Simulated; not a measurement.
# O2P4Ni4, PBE +U: a self-consistent calculation at fixed positions

Program: an electronic-structure code (development build), plane waves with its own PAW datasets. The cell is a known structure type with other elements put in, at an estimated volume. It was generated, and needn't be a real material.

## Input

Lengths are in Å, energies in eV and positions fractional. Keys for the starting density, mixing and convergence are left out.

```yaml
crystal:
  lattice:
    - [1.73750561, 5.21251682, -5.62139213]
    - [3.47501122, 0.0, 0.0]
    - [-1.73750561, 1.73750561, 5.62139213]
  atoms:
    - { symbol: O, position: [0.0, 0.0, 0.0] }
    - { symbol: O, position: [0.5, 0.0, 0.5] }
    - { symbol: P, position: [0.3215, 0.357, 0.0355] }
    - { symbol: P, position: [0.8215, 0.357, 0.5355] }
    - { symbol: P, position: [0.1785, 0.643, 0.4645] }
    - { symbol: P, position: [0.6785, 0.643, 0.9645] }
    - { symbol: Ni, position: [0.125, 0.25, 0.625] }
    - { symbol: Ni, position: [0.625, 0.25, 0.125] }
    - { symbol: Ni, position: [0.375, 0.75, 0.875] }
    - { symbol: Ni, position: [0.875, 0.75, 0.375] }
kpoints:
  mp_grid: { grid: [3, 5, 4], shift: [0.5, 0.0, 0.0] }
magnetization:
  spin_polarized: true
scf:
  occupations: { method: fermi_dirac }
hamiltonian:
  pseudopotentials: { kind: paw }
  xc: pbe
  hubbard:
    projectors: all-electron-ortho-atomic
    sites: [{ species: Ni, l: d, u_eff: 6.88 }]
basis:
  ecutwfc: 420
```

## Result

- Free energy: -27494.8847 eV per cell, -2749.4885 eV per atom (its zero depends on the PAW datasets)
- Energy extrapolated to zero smearing: -27494.7712 eV per cell
- Valence electrons: 104
- k-points at the start of the run: 31
- Spin: collinear
- Total spin moment of the cell: about 1.8 μB

Electrons near each atom are the smooth valence density's integral over a sphere (radii in Å: O 0.95, P 1.39, Ni 1.38). The spheres may overlap, only waves up to 11 Å⁻¹ are summed, and the values aren't ionic charges. The spin moments are the program's own, from other spheres that don't overlap.

| Atom | Electrons | Spin moment, μB |
|---|---|---|
| O 1 | 5.22 | 0.99 |
| O 2 | 5.22 | 0.99 |
| P 3 | 5.01 | 0.02 |
| P 4 | 5.01 | 0.02 |
| P 5 | 5.01 | 0.02 |
| P 6 | 5.01 | 0.02 |
| Ni 7 | 18.79 | -0.05 |
| Ni 8 | 18.79 | -0.05 |
| Ni 9 | 18.79 | -0.05 |
| Ni 10 | 18.79 | -0.05 |

Long-wave Fourier components of the smooth valence density, as its integral over the cell times exp(-iG·r), in electrons:

| h k l | d, Å | Re | Im |
|---|---|---|---|
| 1 0 -1 | 5.621 | -58.1 | 0.00 |
| 0 1 0 | 3.320 | 4.28 | 0.00 |
| 1 1 -1 | 3.320 | 4.27 | 0.00 |
| 1 0 1 | 3.320 | 4.27 | 0.00 |
| 2 0 0 | 3.320 | 4.27 | 0.00 |
| 2 0 -2 | 2.811 | 56.3 | 0.00 |
| 1 -1 -1 | 2.548 | 11.7 | 0.00 |
| 2 1 -2 | 2.548 | 11.6 | 0.00 |
| 0 0 2 | 2.548 | 11.6 | 0.00 |
| 3 0 -1 | 2.548 | 11.6 | 0.00 |
| 1 -1 1 | 2.457 | -37.8 | 0.00 |
| 2 1 0 | 2.457 | -37.8 | 0.00 |
| 0 1 -2 | 2.252 | 52.2 | 0.00 |
| 1 1 1 | 2.252 | 52.2 | 0.00 |

This state isn't known to be the ground state.
